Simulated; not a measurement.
# Y2Mn2O6, PBE: a self-consistent calculation at fixed positions

Program: an electronic-structure code (development build), plane waves with its own PAW datasets. The cell matches entry 2300162 of the Crystallography Open Database, at 1.038 times its volume per atom.

## Input

Lengths are in Å, energies in eV and positions fractional. Keys for the starting density, mixing and convergence are left out.

```yaml
crystal:
  lattice:
    - [1.837676, 3.182959, 0.0]
    - [-3.675362, 0.0, 0.0]
    - [0.0, 0.0, 11.495029]
  atoms:
    - { symbol: "Y", position: [0.0, 0.0, 0.0] }
    - { symbol: "Y", position: [0.0, 0.0, 0.5] }
    - { symbol: Mn, position: [0.66667, 0.33334, 0.25] }
    - { symbol: Mn, position: [0.33333, 0.66667, 0.75] }
    - { symbol: O, position: [0.0, 0.0, 0.25] }
    - { symbol: O, position: [0.0, 0.0, 0.75] }
    - { symbol: O, position: [0.66667, 0.33334, 0.08707] }
    - { symbol: O, position: [0.33333, 0.66667, 0.58707] }
    - { symbol: O, position: [0.66667, 0.33334, 0.41293] }
    - { symbol: O, position: [0.33334, 0.66667, 0.91293] }
kpoints:
  mp_grid: { grid: [6, 6, 2], shift: [0.0, 0.0, 0.5] }
magnetization:
  spin_polarized: false
scf:
  occupations: { method: fermi_dirac }
  lower_state_search: "off"
hamiltonian:
  pseudopotentials: { kind: paw }
  xc: pbe
basis:
  ecutwfc: 420
```

## Result

- Free energy: -18906.8668 eV per cell, -1890.6867 eV per atom (its zero depends on the PAW datasets)
- Energy extrapolated to zero smearing: -18906.5661 eV per cell
- Valence electrons: 88
- k-points at the start of the run: 7
- Spin: not polarised

Electrons near each atom are the smooth valence density's integral over a sphere (radii in Å: Y 1.40, Mn 1.40, O 0.95). The spheres may overlap, only waves up to 11 Å⁻¹ are summed, and the values aren't ionic charges.

| Atom | Electrons |
|---|---|
| Y 1 | 8.87 |
| Y 2 | 8.87 |
| Mn 3 | 14.88 |
| Mn 4 | 14.88 |
| O 5 | 5.54 |
| O 6 | 5.54 |
| O 7 | 5.73 |
| O 8 | 5.73 |
| O 9 | 5.73 |
| O 10 | 5.73 |

Long-wave Fourier components of the smooth valence density, as its integral over the cell times exp(-iG·r), in electrons:

| h k l | d, Å | Re | Im |
|---|---|---|---|
| 0 0 2 | 5.747 | -10.3 | 0.00 |
| 0 1 0 | 3.183 | 0.43 | 0.00 |
| 1 0 0 | 3.183 | 0.43 | 0.00 |
| 1 -1 0 | 3.183 | 0.43 | 0.00 |
| 0 1 1 | 3.067 | -26.4 | 0.00 |
| 0 1 -1 | 3.067 | 26.4 | 0.00 |
| 1 0 1 | 3.067 | 26.4 | 0.00 |
| 1 0 -1 | 3.067 | -26.4 | 0.00 |
| 1 -1 1 | 3.067 | -26.4 | 0.00 |
| 1 -1 -1 | 3.067 | 26.4 | 0.00 |
| 0 0 4 | 2.874 | 28.6 | 0.00 |
| 0 1 2 | 2.784 | 7.00 | 0.00 |
| 0 1 -2 | 2.784 | 7.00 | 0.00 |
| 1 -1 2 | 2.784 | 7.00 | 0.00 |

This state isn't known to be the ground state.
